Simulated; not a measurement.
# Hg4Nd2, PBE: a self-consistent calculation at fixed positions

Program: an electronic-structure code (development build), plane waves with its own PAW datasets. The cell matches entry 1523874 of the Crystallography Open Database, at 1.033 times its volume per atom.

## Input

Lengths are in Å, energies in eV and positions fractional. Keys for the starting density, mixing and convergence are left out.

```yaml
crystal:
  lattice:
    - [4.95699003, 0.0, 0.0]
    - [-2.47849502, 4.29288073, 0.0]
    - [0.0, 0.0, 7.11607052]
  atoms:
    - { symbol: Hg, position: [0.3333, 0.6667, 0.23] }
    - { symbol: Hg, position: [0.3333, 0.6667, 0.73] }
    - { symbol: Hg, position: [0.6667, 0.3333, 0.27] }
    - { symbol: Hg, position: [0.6667, 0.3333, 0.77] }
    - { symbol: Nd, position: [0.0, 0.0, 0.0], spin: 3.0 }
    - { symbol: Nd, position: [0.0, 0.0, 0.5], spin: 3.0 }
kpoints:
  mp_grid: { grid: [4, 4, 3], shift: [0.0, 0.0, 0.5] }
magnetization:
  spin_polarized: true
scf:
  occupations: { method: fermi_dirac }
hamiltonian:
  pseudopotentials: { kind: paw }
  xc: pbe
basis:
  ecutwfc: 420
```

## Result

- Free energy: -69918.5265 eV per cell, -11653.0878 eV per atom (its zero depends on the PAW datasets)
- Energy extrapolated to zero smearing: -69918.3321 eV per cell
- Valence electrons: 108
- k-points at the start of the run: 26 (the crystal's symmetry wasn't imposed)
- Spin: collinear
- Total spin moment of the cell: about 7.6 μB

Electrons near each atom are the smooth valence density's integral over a sphere (radii in Å: Hg 1.40, Nd 1.40). The spheres may overlap, only waves up to 11 Å⁻¹ are summed, and the values aren't ionic charges. The spin moments are the program's own, from other spheres that don't overlap.

| Atom | Electrons | Spin moment, μB |
|---|---|---|
| Hg 1 | 18.67 | 0.01 |
| Hg 2 | 18.67 | 0.01 |
| Hg 3 | 18.67 | 0.01 |
| Hg 4 | 18.67 | 0.01 |
| Nd 5 | 11.56 | 3.52 |
| Nd 6 | 11.56 | 3.52 |

Long-wave Fourier components of the smooth valence density, as the integral over the cell of the density times exp(-iG·r), in electrons:

| h k l | d, Å | Re | Im |
|---|---|---|---|
| 0 1 0 | 4.293 | -12.8 | 0.00 |
| 1 -1 0 | 4.293 | -12.8 | 0.00 |
| 1 0 0 | 4.293 | -12.8 | 0.00 |
| 0 0 2 | 3.558 | -39.1 | 0.00 |
| 0 1 2 | 2.739 | 43.9 | 0.00 |
| 0 1 -2 | 2.739 | 24.0 | 0.00 |
| 1 -1 2 | 2.739 | 43.9 | 0.00 |
| 1 -1 -2 | 2.739 | 24.0 | 0.00 |
| 1 0 2 | 2.739 | 24.0 | 0.00 |
| 1 0 -2 | 2.739 | 43.9 | 0.00 |
| 1 -2 0 | 2.478 | 51.3 | 0.00 |
| 1 1 0 | 2.478 | 51.3 | 0.00 |
| 2 -1 0 | 2.478 | 51.3 | 0.00 |
| 0 2 0 | 2.146 | -9.46 | 0.00 |

This state isn't known to be the ground state. An open f shell has many self-consistent states, and a run often ends in a higher one.
